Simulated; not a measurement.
# KHg2P7, a composed functional: a self-consistent calculation at fixed positions

Program: an electronic-structure code (development build), plane waves with its own PAW datasets. The cell is a known structure type with other elements put in, at an estimated volume. It was generated, and needn't be a real material.

## Input

Lengths are in Å, energies in eV and positions fractional. Keys for the starting density, mixing and convergence are left out.

```yaml
crystal:
  lattice:
    - [7.210348, 0.0, 0.0]
    - [0.0, 4.657787, 0.0]
    - [-3.109087, 0.0, 6.391551]
  atoms:
    - { symbol: K, position: [0.5, 0.5, 0.0] }
    - { symbol: Hg, position: [0.1922, 0.0, 0.3088] }
    - { symbol: Hg, position: [0.8078, 0.0, 0.6912] }
    - { symbol: P, position: [0.543, 0.0, 0.329] }
    - { symbol: P, position: [0.457, 0.0, 0.671] }
    - { symbol: P, position: [0.1674, 0.0, 0.9546] }
    - { symbol: P, position: [0.8326, 0.0, 0.0454] }
    - { symbol: P, position: [0.2112, 0.5, 0.2932] }
    - { symbol: P, position: [0.7888, 0.5, 0.7068] }
    - { symbol: P, position: [0.0, 0.8928, 0.5] }
kpoints:
  mp_grid: { grid: [3, 4, 3], shift: [0.5, 0.0, 0.5] }
magnetization:
  spin_polarized: false
scf:
  occupations: { method: fermi_dirac, width: 0.0906 }
  lower_state_search: "off"
hamiltonian:
  pseudopotentials: { kind: paw }
  xc: { exchange: r2scan, correlation: pbesol }
basis:
  ecutwfc: 500
```

## Result

- Free energy: -34546.1203 eV per cell, -3454.6120 eV per atom (its zero depends on the PAW datasets)
- Energy extrapolated to zero smearing: -34546.0133 eV per cell
- Valence electrons: 84
- k-points at the start of the run: 15
- Spin: not polarised

Electrons near each atom are the smooth valence density's integral over a sphere (radii in Å: K 1.40, Hg 1.40, P 1.39). The spheres may overlap, only waves up to 11 Å⁻¹ are summed, and the values aren't ionic charges.

| Atom | Electrons |
|---|---|
| K 1 | 7.88 |
| Hg 2 | 19.29 |
| Hg 3 | 19.29 |
| P 4 | 4.37 |
| P 5 | 4.37 |
| P 6 | 4.39 |
| P 7 | 4.39 |
| P 8 | 4.43 |
| P 9 | 4.43 |
| P 10 | 4.44 |

Long-wave Fourier components of the smooth valence density, as its integral over the cell times exp(-iG·r), in electrons:

| h k l | d, Å | Re | Im |
|---|---|---|---|
| 1 0 0 | 6.484 | 7.13 | 0.00 |
| 0 0 1 | 6.392 | -7.40 | 0.00 |
| 1 0 -1 | 6.069 | 24.9 | 0.00 |
| 0 1 0 | 4.658 | 34.1 | 2.02 |
| 1 0 1 | 3.797 | -35.5 | 0.00 |
| 1 1 0 | 3.783 | 14.7 | 1.61 |
| 1 -1 0 | 3.783 | 14.7 | -1.61 |
| 0 1 1 | 3.764 | -14.6 | -1.60 |
| 0 1 -1 | 3.764 | -14.6 | -1.60 |
| 1 1 -1 | 3.695 | 23.2 | -1.57 |
| 1 -1 -1 | 3.695 | 23.2 | 1.57 |
| 2 0 -1 | 3.594 | 28.3 | 0.00 |
| 1 0 -2 | 3.547 | -28.2 | 0.00 |
| 2 0 0 | 3.242 | -14.3 | 0.00 |

This state isn't known to be the ground state.
